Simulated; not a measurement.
# Pb2Sn4N4C4, RPBE: a self-consistent calculation at fixed positions

Program: an electronic-structure code (development build), plane waves with its own PAW datasets. The cell is a known structure type with other elements put in, then strained and with its atoms displaced. It was generated, and needn't be a real material.

## Input

Lengths are in Å, energies in eV and positions fractional. Keys for the starting density, mixing and convergence are left out.

```yaml
crystal:
  lattice:
    - [4.951238, 3.249529, -0.018055]
    - [4.976092, -3.286113, -0.089932]
    - [0.495418, -0.091539, -8.506367]
  atoms:
    - { symbol: Pb, position: [0.892272, 0.107946, 0.751587] }
    - { symbol: Pb, position: [0.1074, 0.891517, 0.250125] }
    - { symbol: Sn, position: [0.76318, 0.652154, 0.66968] }
    - { symbol: Sn, position: [0.354708, 0.229517, 0.829646] }
    - { symbol: Sn, position: [0.230467, 0.355414, 0.330211] }
    - { symbol: Sn, position: [0.646492, 0.768377, 0.170609] }
    - { symbol: "N", position: [0.282863, 0.828991, 0.554749] }
    - { symbol: "N", position: [0.172675, 0.716968, 0.946287] }
    - { symbol: "N", position: [0.715696, 0.169713, 0.446798] }
    - { symbol: "N", position: [0.83153, 0.281878, 0.051099] }
    - { symbol: C, position: [0.484129, 0.752847, 0.601991] }
    - { symbol: C, position: [0.248054, 0.516425, 0.89633] }
    - { symbol: C, position: [0.509896, 0.252381, 0.398396] }
    - { symbol: C, position: [0.753397, 0.483393, 0.101042] }
kpoints:
  mp_grid: { grid: [4, 4, 2], shift: [0.0, 0.0, 0.0] }
magnetization:
  spin_polarized: false
scf:
  occupations: { method: fermi_dirac }
  lower_state_search: "off"
hamiltonian:
  pseudopotentials: { kind: paw }
  xc: rpbe
basis:
  ecutwfc: 420
```

## Result

- Free energy: -50504.4355 eV per cell, -3607.4597 eV per atom (its zero depends on the PAW datasets)
- Energy extrapolated to zero smearing: -50504.3701 eV per cell
- Valence electrons: 120
- k-points at the start of the run: 20
- Spin: not polarised

Electrons near each atom are the smooth valence density's integral over a sphere (radii in Å: Pb 1.40, Sn 1.40, N 1.02, C 1.06). The spheres may overlap, only waves up to 11 Å⁻¹ are summed, and the values aren't ionic charges.

| Atom | Electrons |
|---|---|
| Pb 1 | 11.91 |
| Pb 2 | 11.92 |
| Sn 3 | 12.98 |
| Sn 4 | 12.84 |
| Sn 5 | 12.98 |
| Sn 6 | 12.84 |
| N 7 | 5.25 |
| N 8 | 5.20 |
| N 9 | 5.19 |
| N 10 | 5.19 |
| C 11 | 5.20 |
| C 12 | 4.95 |
| C 13 | 5.09 |
| C 14 | 4.94 |

Long-wave Fourier components of the smooth valence density, as its integral over the cell times exp(-iG·r), in electrons:

| h k l | d, Å | Re | Im |
|---|---|---|---|
| 0 0 1 | 8.499 | 0.02 | 0.16 |
| 0 1 0 | 5.470 | 2.35 | 0.38 |
| 1 0 0 | 5.439 | 1.71 | -0.07 |
| 1 1 0 | 4.952 | -2.63 | 0.08 |
| 0 1 1 | 4.721 | 4.50 | 0.26 |
| 1 0 1 | 4.623 | -4.13 | -0.30 |
| 1 0 -1 | 4.540 | 10.7 | 0.58 |
| 0 1 -1 | 4.487 | -10.0 | -0.76 |
| 1 1 1 | 4.413 | 0.41 | -0.14 |
| 0 0 2 | 4.250 | -25.8 | 0.29 |
| 1 1 -1 | 4.156 | 0.06 | -0.30 |
| 0 1 2 | 3.451 | 23.3 | -0.51 |
| 1 0 2 | 3.381 | 22.9 | 0.40 |
| 1 1 2 | 3.341 | -21.7 | 0.08 |

This state isn't known to be the ground state.
